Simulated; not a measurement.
# NaScTe2, PBE: a self-consistent calculation at fixed positions

Program: an electronic-structure code (development build), plane waves with its own PAW datasets. The cell is strained, with displaced atoms. It was generated, and needn't be a real material.

## Input

Lengths are in Å, energies in eV and positions fractional. Keys for the starting density, mixing and convergence are left out.

```yaml
crystal:
  lattice:
    - [4.060574, -0.119533, 0.009634]
    - [-2.133805, 3.596178, -0.002333]
    - [-2.047651, 1.243674, 7.398053]
  atoms:
    - { symbol: Na, position: [0.989873, 0.984414, 0.992195] }
    - { symbol: Sc, position: [0.495195, 0.501961, 0.527906] }
    - { symbol: Te, position: [0.18248, 0.762148, 0.692192] }
    - { symbol: Te, position: [0.842423, 0.184437, 0.267588] }
kpoints:
  mp_grid: { grid: [5, 5, 3], shift: [0.0, 0.0, 0.5] }
magnetization:
  spin_polarized: false
scf:
  occupations: { method: fermi_dirac }
  lower_state_search: "off"
hamiltonian:
  pseudopotentials: { kind: paw }
  xc: pbe
basis:
  ecutwfc: 420
```

## Result

- Free energy: -17585.5411 eV per cell, -4396.3853 eV per atom (its zero depends on the PAW datasets)
- Energy extrapolated to zero smearing: -17585.5382 eV per cell
- Valence electrons: 52
- k-points at the start of the run: 38
- Spin: not polarised

Electrons near each atom are the smooth valence density's integral over a sphere (radii in Å: Na 1.40, Sc 1.40, Te 1.40). The spheres may overlap, only waves up to 11 Å⁻¹ are summed, and the values aren't ionic charges.

| Atom | Electrons |
|---|---|
| Na 1 | 8.28 |
| Sc 2 | 9.77 |
| Te 3 | 14.44 |
| Te 4 | 14.24 |

Long-wave Fourier components of the smooth valence density, as its integral over the cell times exp(-iG·r), in electrons:

| h k l | d, Å | Re | Im |
|---|---|---|---|
| 0 0 1 | 7.402 | -8.04 | 1.16 |
| 0 0 2 | 3.701 | -5.14 | -6.78 |
| 1 -1 -1 | 3.561 | -9.85 | 1.72 |
| 0 1 0 | 3.487 | 4.98 | 1.66 |
| 1 -1 0 | 3.436 | -1.03 | 3.84 |
| 1 0 0 | 3.393 | 10.0 | -0.55 |
| 0 1 1 | 3.367 | -6.23 | -6.32 |
| 1 0 -1 | 3.274 | -5.70 | 5.47 |
| 1 -1 -2 | 3.021 | 28.6 | -7.16 |
| 0 1 -1 | 2.978 | 29.4 | 2.00 |
| 1 0 1 | 2.925 | 26.2 | 0.54 |
| 1 -1 1 | 2.806 | 15.2 | -0.93 |
| 0 1 2 | 2.767 | 4.45 | 4.94 |
| 1 0 -2 | 2.709 | 0.53 | -2.19 |

This state isn't known to be the ground state.
